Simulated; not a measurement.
# VGd2In8, r2SCAN: a self-consistent calculation at fixed positions

Program: an electronic-structure code (development build), plane waves with its own PAW datasets. The cell is a known structure type with other elements put in, at an estimated volume. It was generated, and needn't be a real material.

## Input

Lengths are in Å, energies in eV and positions fractional. Keys for the starting density, mixing and convergence are left out.

```yaml
crystal:
  lattice:
    - [4.72166082, 0.0, 0.0]
    - [0.0, 4.72166082, 0.0]
    - [0.0, 0.0, 12.40616814]
  atoms:
    - { symbol: V, position: [0.0, 0.0, 0.0] }
    - { symbol: Gd, position: [0.0, 0.0, 0.30627] }
    - { symbol: Gd, position: [0.0, 0.0, 0.69373] }
    - { symbol: In, position: [0.5, 0.0, 0.5] }
    - { symbol: In, position: [0.0, 0.5, 0.5] }
    - { symbol: In, position: [0.5, 0.0, 0.11788] }
    - { symbol: In, position: [0.0, 0.5, 0.11788] }
    - { symbol: In, position: [0.5, 0.0, 0.88212] }
    - { symbol: In, position: [0.0, 0.5, 0.88212] }
    - { symbol: In, position: [0.5, 0.5, 0.30368] }
    - { symbol: In, position: [0.5, 0.5, 0.69632] }
kpoints:
  mp_grid: { grid: [4, 4, 2], shift: [0.0, 0.0, 0.5] }
magnetization:
  spin_polarized: false
scf:
  occupations: { method: fermi_dirac }
  lower_state_search: standard
hamiltonian:
  pseudopotentials: { kind: paw }
  xc: r2scan
basis:
  ecutwfc: 500
```

## Result

- Free energy: -66491.9237 eV per cell, -6044.7203 eV per atom (its zero depends on the PAW datasets)
- Energy extrapolated to zero smearing: -66491.7508 eV per cell
- Valence electrons: 153
- k-points at the start of the run: 16 (the crystal's symmetry wasn't imposed)
- Spin: not polarised

Electrons near each atom are the smooth valence density's integral over a sphere (radii in Å: V 1.40, Gd 1.40, In 1.40). The spheres may overlap, only waves up to 11 Å⁻¹ are summed, and the values aren't ionic charges.

| Atom | Electrons |
|---|---|
| V 1 | 12.09 |
| Gd 2 | 15.83 |
| Gd 3 | 15.83 |
| In 4 | 11.41 |
| In 5 | 11.41 |
| In 6 | 11.53 |
| In 7 | 11.53 |
| In 8 | 11.53 |
| In 9 | 11.53 |
| In 10 | 11.43 |
| In 11 | 11.43 |

Long-wave Fourier components of the smooth valence density, as its integral over the cell times exp(-iG·r), in electrons:

| h k l | d, Å | Re | Im |
|---|---|---|---|
| 0 0 1 | 12.406 | 4.26 | 0.00 |
| 0 0 2 | 6.203 | -3.04 | 0.00 |
| 0 1 0 | 4.722 | 18.4 | 0.00 |
| 1 0 0 | 4.722 | 18.4 | 0.00 |
| 0 1 1 | 4.413 | 7.54 | 0.00 |
| 0 1 -1 | 4.413 | 7.54 | 0.00 |
| 1 0 1 | 4.413 | 7.54 | 0.00 |
| 1 0 -1 | 4.413 | 7.54 | 0.00 |
| 0 0 3 | 4.135 | 7.06 | 0.00 |
| 0 1 2 | 3.757 | 4.81 | 0.00 |
| 0 1 -2 | 3.757 | 4.81 | 0.00 |
| 1 0 2 | 3.757 | 4.81 | 0.00 |
| 1 0 -2 | 3.757 | 4.81 | 0.00 |
| 1 1 0 | 3.339 | -1.33 | 0.00 |

This state isn't known to be the ground state.
